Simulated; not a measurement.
# Rh2YSi2, a composed functional: a self-consistent calculation at fixed positions

Program: an electronic-structure code (development build), plane waves with its own PAW datasets. The cell is strained, with displaced atoms. It was generated, and needn't be a real material.

## Input

Lengths are in Å, energies in eV and positions fractional. Keys for the starting density, mixing and convergence are left out.

```yaml
crystal:
  lattice:
    - [-0.009559, 4.016231, -0.016865]
    - [4.125498, -0.009559, 0.005777]
    - [2.050862, 2.024088, -5.018102]
  atoms:
    - { symbol: Rh, position: [0.702331, 0.183956, 0.500499], spin: 1.0 }
    - { symbol: Rh, position: [0.271305, 0.753021, 0.520898], spin: -1.0 }
    - { symbol: "Y", position: [0.007487, 0.94132, 0.040973] }
    - { symbol: Si, position: [0.324655, 0.325464, 0.274049] }
    - { symbol: Si, position: [0.633579, 0.678083, 0.749054] }
kpoints:
  mp_grid: { grid: [5, 5, 4], shift: [0, 0, 0] }
magnetization:
  spin_polarized: true
scf:
  occupations: { method: fermi_dirac, width: 0.1011 }
hamiltonian:
  pseudopotentials: { kind: paw }
  xc: { preset: r2scan0, exx: 0.395 }
basis:
  ecutwfc: 500
```

## Result

- Free energy: -17966.8607 eV per cell, -3593.3721 eV per atom (its zero depends on the PAW datasets)
- Energy extrapolated to zero smearing: -17966.8589 eV per cell
- Valence electrons: 53
- k-points at the start of the run: 51
- Spin: collinear, with every site's spin moment under 0.01 μB

Electrons near each atom are the smooth valence density's integral over a sphere (radii in Å: Rh 1.40, Y 1.40, Si 1.40). The spheres may overlap, only waves up to 11 Å⁻¹ are summed, and the values aren't ionic charges.

| Atom | Electrons |
|---|---|
| Rh 1 | 17.01 |
| Rh 2 | 16.86 |
| Y 3 | 8.77 |
| Si 4 | 3.97 |
| Si 5 | 4.35 |

Long-wave Fourier components of the smooth valence density, as its integral over the cell times exp(-iG·r), in electrons:

| h k l | d, Å | Re | Im |
|---|---|---|---|
| 0 0 1 | 5.012 | -21.2 | -0.10 |
| 0 1 0 | 3.819 | 9.97 | 3.50 |
| 0 1 1 | 3.811 | -3.63 | 0.09 |
| 1 0 1 | 3.739 | 10.5 | -2.03 |
| 1 0 0 | 3.717 | -0.89 | -1.03 |
| 1 -1 0 | 2.884 | -14.4 | 0.74 |
| 1 1 1 | 2.871 | -11.3 | -3.50 |
| 0 1 -1 | 2.600 | 1.86 | 1.86 |
| 0 1 2 | 2.593 | 11.3 | -0.33 |
| 1 0 2 | 2.579 | -1.81 | -1.94 |
| 1 0 -1 | 2.558 | 7.88 | 1.48 |
| 1 -1 1 | 2.509 | 20.6 | -5.87 |
| 0 0 2 | 2.506 | 20.1 | -4.28 |
| 1 1 2 | 2.496 | 19.3 | 1.43 |

This state isn't known to be the ground state.
